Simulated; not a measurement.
# Gd4F12, PBE: a self-consistent calculation at fixed positions

Program: an electronic-structure code (development build), plane waves with its own PAW datasets. The cell is a known structure type with other elements put in, then strained and with its atoms displaced. It was generated, and needn't be a real material.

## Input

Lengths are in Å, energies in eV and positions fractional. Keys for the starting density, mixing and convergence are left out.

```yaml
crystal:
  lattice:
    - [6.492477, -0.029068, 0.227834]
    - [-0.031206, 6.890979, 0.120488]
    - [0.155791, 0.076744, 4.294784]
  atoms:
    - { symbol: Gd, position: [0.364735, 0.241206, 0.0544] }
    - { symbol: Gd, position: [0.129097, 0.752322, 0.563172] }
    - { symbol: Gd, position: [0.873581, 0.243854, 0.447017] }
    - { symbol: Gd, position: [0.63624, 0.744955, 0.931749] }
    - { symbol: F, position: [0.533519, 0.250187, 0.591275] }
    - { symbol: F, position: [0.967566, 0.751, 0.076009] }
    - { symbol: F, position: [0.01915, 0.247365, 0.910411] }
    - { symbol: F, position: [0.471461, 0.763892, 0.414986] }
    - { symbol: F, position: [0.167007, 0.06124, 0.380108] }
    - { symbol: F, position: [0.328913, 0.923793, 0.879289] }
    - { symbol: F, position: [0.674395, 0.437261, 0.122957] }
    - { symbol: F, position: [0.833274, 0.56721, 0.627737] }
    - { symbol: F, position: [0.824847, 0.93707, 0.619282] }
    - { symbol: F, position: [0.672472, 0.06134, 0.127018] }
    - { symbol: F, position: [0.323339, 0.556772, 0.874044] }
    - { symbol: F, position: [0.170685, 0.434356, 0.36461] }
kpoints:
  mp_grid: { grid: [3, 3, 4], shift: [0.0, 0.5, 0.0] }
magnetization:
  spin_polarized: false
scf:
  occupations: { method: fermi_dirac }
  lower_state_search: "off"
hamiltonian:
  pseudopotentials: { kind: paw }
  xc: pbe
basis:
  ecutwfc: 420
```

## Result

- Free energy: -47027.5220 eV per cell, -2939.2201 eV per atom (its zero depends on the PAW datasets)
- Energy extrapolated to zero smearing: -47025.9511 eV per cell
- Valence electrons: 156
- k-points at the start of the run: 19
- Spin: not polarised

Electrons near each atom are the smooth valence density's integral over a sphere (radii in Å: Gd 1.40, F 0.96). The spheres may overlap, only waves up to 11 Å⁻¹ are summed, and the values aren't ionic charges.

| Atom | Electrons |
|---|---|
| Gd 1 | 15.82 |
| Gd 2 | 15.80 |
| Gd 3 | 15.81 |
| Gd 4 | 15.86 |
| F 5 | 6.75 |
| F 6 | 6.74 |
| F 7 | 6.74 |
| F 8 | 6.74 |
| F 9 | 6.79 |
| F 10 | 6.75 |
| F 11 | 6.74 |
| F 12 | 6.77 |
| F 13 | 6.78 |
| F 14 | 6.74 |
| F 15 | 6.74 |
| F 16 | 6.75 |

Long-wave Fourier components of the smooth valence density, as the integral over the cell of the density times exp(-iG·r), in electrons:

| h k l | d, Å | Re | Im |
|---|---|---|---|
| 0 1 0 | 6.887 | 1.74 | 0.47 |
| 1 0 0 | 6.480 | 1.73 | 0.72 |
| 1 -1 0 | 4.745 | 0.08 | 0.18 |
| 1 1 0 | 4.694 | -0.71 | -0.53 |
| 0 0 1 | 4.285 | 0.24 | 2.20 |
| 0 1 1 | 3.698 | -20.4 | -0.88 |
| 1 0 1 | 3.698 | -27.1 | -0.30 |
| 0 1 -1 | 3.581 | 17.0 | 1.09 |
| 1 0 -1 | 3.462 | -24.3 | -0.31 |
| 0 2 0 | 3.444 | -37.2 | -0.61 |
| 1 1 1 | 3.292 | -23.6 | 0.70 |
| 2 0 0 | 3.240 | -7.65 | 0.40 |
| 1 -1 1 | 3.225 | 22.9 | -1.31 |
| 1 -1 -1 | 3.137 | 21.1 | -1.59 |

This state isn't known to be the ground state. Spin polarisation was switched off, and a magnetic state may lie much lower.
